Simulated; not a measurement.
# Mn4Y2, PBE: a self-consistent calculation at fixed positions

Program: an electronic-structure code (development build), plane waves with its own PAW datasets. The cell is strained, with displaced atoms. It was generated, and needn't be a real material.

## Input

Lengths are in Å, energies in eV and positions fractional. Keys for the starting density, mixing and convergence are left out.

```yaml
crystal:
  lattice:
    - [0.005556, 3.899269, 3.909034]
    - [3.964195, -0.020909, 3.935498]
    - [3.972131, 3.93367, -0.028845]
  atoms:
    - { symbol: Mn, position: [0.639059, 0.64906, 0.584173] }
    - { symbol: Mn, position: [0.112402, 0.624669, 0.669178] }
    - { symbol: Mn, position: [0.640959, 0.599686, 0.087824] }
    - { symbol: Mn, position: [0.686986, 0.112841, 0.618898] }
    - { symbol: "Y", position: [0.004818, 0.038195, 0.954805] }
    - { symbol: "Y", position: [0.268442, 0.267525, 0.231276] }
kpoints:
  mp_grid: { grid: [4, 4, 4], shift: [0.5, 0.5, 0.5] }
magnetization:
  spin_polarized: false
scf:
  occupations: { method: fermi_dirac }
  lower_state_search: "off"
hamiltonian:
  pseudopotentials: { kind: paw }
  xc: pbe
basis:
  ecutwfc: 420
```

## Result

- Free energy: -23288.9890 eV per cell, -3881.4982 eV per atom (its zero depends on the PAW datasets)
- Energy extrapolated to zero smearing: -23288.7673 eV per cell
- Valence electrons: 82
- k-points at the start of the run: 32
- Spin: not polarised

Electrons near each atom are the smooth valence density's integral over a sphere (radii in Å: Mn 1.40, Y 1.40). The spheres may overlap, only waves up to 11 Å⁻¹ are summed, and the values aren't ionic charges.

| Atom | Electrons |
|---|---|
| Mn 1 | 14.20 |
| Mn 2 | 14.29 |
| Mn 3 | 14.26 |
| Mn 4 | 14.24 |
| Y 5 | 8.88 |
| Y 6 | 8.85 |

Long-wave Fourier components of the smooth valence density, as its integral over the cell times exp(-iG·r), in electrons:

| h k l | d, Å | Re | Im |
|---|---|---|---|
| 0 0 1 | 4.580 | -7.33 | 14.0 |
| 0 1 0 | 4.568 | -10.5 | 8.87 |
| 1 1 1 | 4.536 | -10.3 | -7.55 |
| 1 0 0 | 4.527 | -4.61 | 15.2 |
| 0 1 1 | 3.965 | -8.04 | -0.23 |
| 1 1 0 | 3.936 | 0.53 | -0.56 |
| 1 0 1 | 3.927 | -1.57 | 2.27 |
| 0 1 -1 | 2.800 | 7.65 | -4.30 |
| 1 1 2 | 2.795 | 9.66 | -13.0 |
| 1 0 -1 | 2.794 | 8.89 | -10.2 |
| 1 2 1 | 2.793 | 8.39 | 3.54 |
| 1 -1 0 | 2.785 | 10.1 | 2.69 |
| 2 1 1 | 2.761 | 7.11 | -3.50 |
| 0 1 2 | 2.393 | 11.5 | 16.7 |

This state isn't known to be the ground state.
